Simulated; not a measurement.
# Cr6Ga2, a composed functional: a self-consistent calculation at fixed positions

Program: an electronic-structure code (development build), plane waves with its own PAW datasets. The cell is a slab in vacuum. It was generated, and needn't be a real material.

## Input

Lengths are in Å, energies in eV and positions fractional. Keys for the starting density, mixing and convergence are left out.

```yaml
crystal:
  lattice:
    - [4.756606, 0.0, 0.0]
    - [-0.015738, -4.751606, 0.0]
    - [0.0, 0.0, 20.7461523]
  atoms:
    - { symbol: Cr, position: [0.279943, 0.489024, 0.52140234] }
    - { symbol: Cr, position: [0.514943, 0.006119, 0.46874442] }
    - { symbol: Cr, position: [0.734413, 0.512633, 0.52684643] }
    - { symbol: Cr, position: [0.492447, 0.011969, 0.59028547] }
    - { symbol: Cr, position: [0.027254, 0.752487, 0.40971453] }
    - { symbol: Cr, position: [0.980674, 0.236971, 0.41889601] }
    - { symbol: Ga, position: [0.017444, 0.010053, 0.5229355] }
    - { symbol: Ga, position: [0.497329, 0.510803, 0.4146373] }
kpoints:
  mp_grid: { grid: [4, 4, 1], shift: [0.0, 0.0, 0.0] }
magnetization:
  spin_polarized: false
scf:
  occupations: { method: gaussian, width: 0.0487 }
  lower_state_search: "off"
hamiltonian:
  pseudopotentials: { kind: paw }
  xc: { exchange: rpw86, correlation: pbe }
efield:
  axis: 3
  dipole_correction: true
basis:
  ecutwfc: 420
```

## Result

- Free energy: -28023.4259 eV per cell, -3502.9282 eV per atom (its zero depends on the PAW datasets)
- Energy extrapolated to zero smearing: -28023.4160 eV per cell
- Valence electrons: 110
- k-points at the start of the run: 10
- Spin: not polarised

Electrons near each atom are the smooth valence density's integral over a sphere (radii in Å: Cr 1.40, Ga 1.40). The spheres may overlap, only waves up to 11 Å⁻¹ are summed, and the values aren't ionic charges.

| Atom | Electrons |
|---|---|
| Cr 1 | 13.58 |
| Cr 2 | 13.41 |
| Cr 3 | 13.48 |
| Cr 4 | 12.96 |
| Cr 5 | 13.36 |
| Cr 6 | 13.47 |
| Ga 7 | 12.37 |
| Ga 8 | 12.30 |

Long-wave Fourier components of the smooth valence density, as its integral over the cell times exp(-iG·r), in electrons:

| h k l | d, Å | Re | Im |
|---|---|---|---|
| 0 0 1 | 20.746 | -100 | -10.0 |
| 0 0 2 | 10.373 | 74.5 | 16.0 |
| 0 0 3 | 6.915 | -41.4 | -15.6 |
| 0 0 4 | 5.186 | 10.9 | 8.89 |
| 1 0 0 | 4.757 | -3.62 | -1.28 |
| 0 1 0 | 4.752 | 0.99 | -1.17 |
| 1 0 1 | 4.636 | 3.16 | -7.77 |
| 1 0 -1 | 4.636 | 3.55 | 9.96 |
| 0 1 1 | 4.632 | 0.80 | 8.33 |
| 0 1 -1 | 4.632 | -1.93 | -5.43 |
| 1 0 2 | 4.324 | -2.37 | 13.3 |
| 1 0 -2 | 4.324 | -2.93 | -14.6 |
| 0 1 2 | 4.320 | -2.48 | -12.5 |
| 0 1 -2 | 4.320 | 1.43 | 8.34 |

This state isn't known to be the ground state.
